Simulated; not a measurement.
# TaTeAu, PBEsol: a self-consistent calculation at fixed positions

Program: an electronic-structure code (development build), plane waves with its own PAW datasets. The cell is a known structure type with other elements put in, then strained and with its atoms displaced. It was generated, and needn't be a real material.

## Input

Lengths are in Å, energies in eV and positions fractional. Keys for the starting density, mixing and convergence are left out.

```yaml
crystal:
  lattice:
    - [-0.004696, 3.108959, 3.104361]
    - [3.112161, -0.01592, 3.115585]
    - [3.129339, 3.137361, -0.033098]
  atoms:
    - { symbol: Ta, position: [0.480743, 0.453493, 0.537521] }
    - { symbol: Te, position: [0.069456, 0.983265, 0.96876] }
    - { symbol: Au, position: [0.248241, 0.251419, 0.197656] }
kpoints:
  mp_grid: { grid: [5, 5, 5], shift: [0.5, 0.0, 0.0] }
magnetization:
  spin_polarized: false
scf:
  occupations: { method: fermi_dirac }
  lower_state_search: "off"
hamiltonian:
  pseudopotentials: { kind: paw }
  xc: pbesol
basis:
  ecutwfc: 420
```

## Result

- Free energy: -29711.2978 eV per cell, -9903.7659 eV per atom (its zero depends on the PAW datasets)
- Energy extrapolated to zero smearing: -29711.2352 eV per cell
- Valence electrons: 48
- k-points at the start of the run: 63
- Spin: not polarised

Electrons near each atom are the smooth valence density's integral over a sphere (radii in Å: Ta 1.40, Te 1.40, Au 1.40). The spheres may overlap, only waves up to 11 Å⁻¹ are summed, and the values aren't ionic charges.

| Atom | Electrons |
|---|---|
| Ta 1 | 11.31 |
| Te 2 | 14.41 |
| Au 3 | 18.46 |

Long-wave Fourier components of the smooth valence density, as its integral over the cell times exp(-iG·r), in electrons:

| h k l | d, Å | Re | Im |
|---|---|---|---|
| 0 0 1 | 3.641 | 7.23 | -8.71 |
| 0 1 0 | 3.614 | 3.04 | -14.6 |
| 1 0 0 | 3.597 | 2.05 | -18.9 |
| 1 1 1 | 3.590 | -1.44 | 9.77 |
| 1 0 1 | 3.131 | 4.82 | -7.16 |
| 1 1 0 | 3.126 | 3.29 | -0.35 |
| 0 1 1 | 3.123 | 4.61 | -0.57 |
| 0 1 -1 | 2.228 | 18.3 | -1.26 |
| 1 0 -1 | 2.217 | 17.3 | -5.12 |
| 1 1 2 | 2.215 | 17.5 | 5.26 |
| 1 -1 0 | 2.207 | 18.2 | -4.04 |
| 1 2 1 | 2.202 | 18.2 | 4.29 |
| 2 1 1 | 2.197 | 17.3 | 0.35 |
| 1 0 2 | 1.898 | -1.33 | 5.82 |

This state isn't known to be the ground state.
